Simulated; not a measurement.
# KCuF3, PBE: a self-consistent calculation at fixed positions

Program: an electronic-structure code (development build), plane waves with its own PAW datasets. The cell is a known structure type with other elements put in, then strained and with its atoms displaced. It was generated, and needn't be a real material.

## Input

Lengths are in Å, energies in eV and positions fractional. Keys for the starting density, mixing and convergence are left out.

```yaml
crystal:
  lattice:
    - [4.056035, 0.000474, 0.018605]
    - [0.000474, 4.081684, -0.020941]
    - [0.018605, -0.020941, 4.08828]
  atoms:
    - { symbol: K, position: [0.010098, 0.995627, 0.022954] }
    - { symbol: Cu, position: [0.483644, 0.489049, 0.513894] }
    - { symbol: F, position: [0.482643, 0.494121, 0.991427] }
    - { symbol: F, position: [0.008915, 0.491629, 0.500143] }
    - { symbol: F, position: [0.465902, 0.99648, 0.499786] }
kpoints:
  mp_grid: { grid: [5, 5, 5], shift: [0.5, 0.0, 0.0] }
magnetization:
  spin_polarized: false
scf:
  occupations: { method: fermi_dirac }
  lower_state_search: "off"
hamiltonian:
  pseudopotentials: { kind: paw }
  xc: pbe
basis:
  ecutwfc: 420
```

## Result

- Free energy: -10590.0524 eV per cell, -2118.0105 eV per atom (its zero depends on the PAW datasets)
- Energy extrapolated to zero smearing: -10590.0244 eV per cell
- Valence electrons: 49
- k-points at the start of the run: 63
- Spin: not polarised

Electrons near each atom are the smooth valence density's integral over a sphere (radii in Å: K 1.40, Cu 1.40, F 0.96). The spheres may overlap, only waves up to 11 Å⁻¹ are summed, and the values aren't ionic charges.

| Atom | Electrons |
|---|---|
| K 1 | 7.84 |
| Cu 2 | 18.71 |
| F 3 | 6.70 |
| F 4 | 6.70 |
| F 5 | 6.69 |

Long-wave Fourier components of the smooth valence density, as the integral over the cell of the density times exp(-iG·r), in electrons:

| h k l | d, Å | Re | Im |
|---|---|---|---|
| 0 0 1 | 4.088 | -15.9 | 0.82 |
| 0 1 0 | 4.082 | -15.9 | -1.35 |
| 1 0 0 | 4.056 | -15.7 | -4.39 |
| 0 1 -1 | 2.903 | 13.4 | 3.32 |
| 1 0 1 | 2.893 | 13.5 | -0.21 |
| 1 1 0 | 2.877 | 13.5 | 1.78 |
| 1 -1 0 | 2.877 | 13.7 | -0.02 |
| 0 1 1 | 2.874 | 13.6 | -1.17 |
| 1 0 -1 | 2.866 | 13.2 | 4.20 |
| 1 -1 1 | 2.368 | 4.90 | 0.76 |
| 1 1 -1 | 2.354 | 5.34 | -1.35 |
| 1 1 1 | 2.352 | 4.83 | 0.24 |
| 1 -1 -1 | 2.337 | 4.99 | -0.87 |
| 0 0 2 | 2.044 | 26.5 | -2.44 |

This state isn't known to be the ground state.
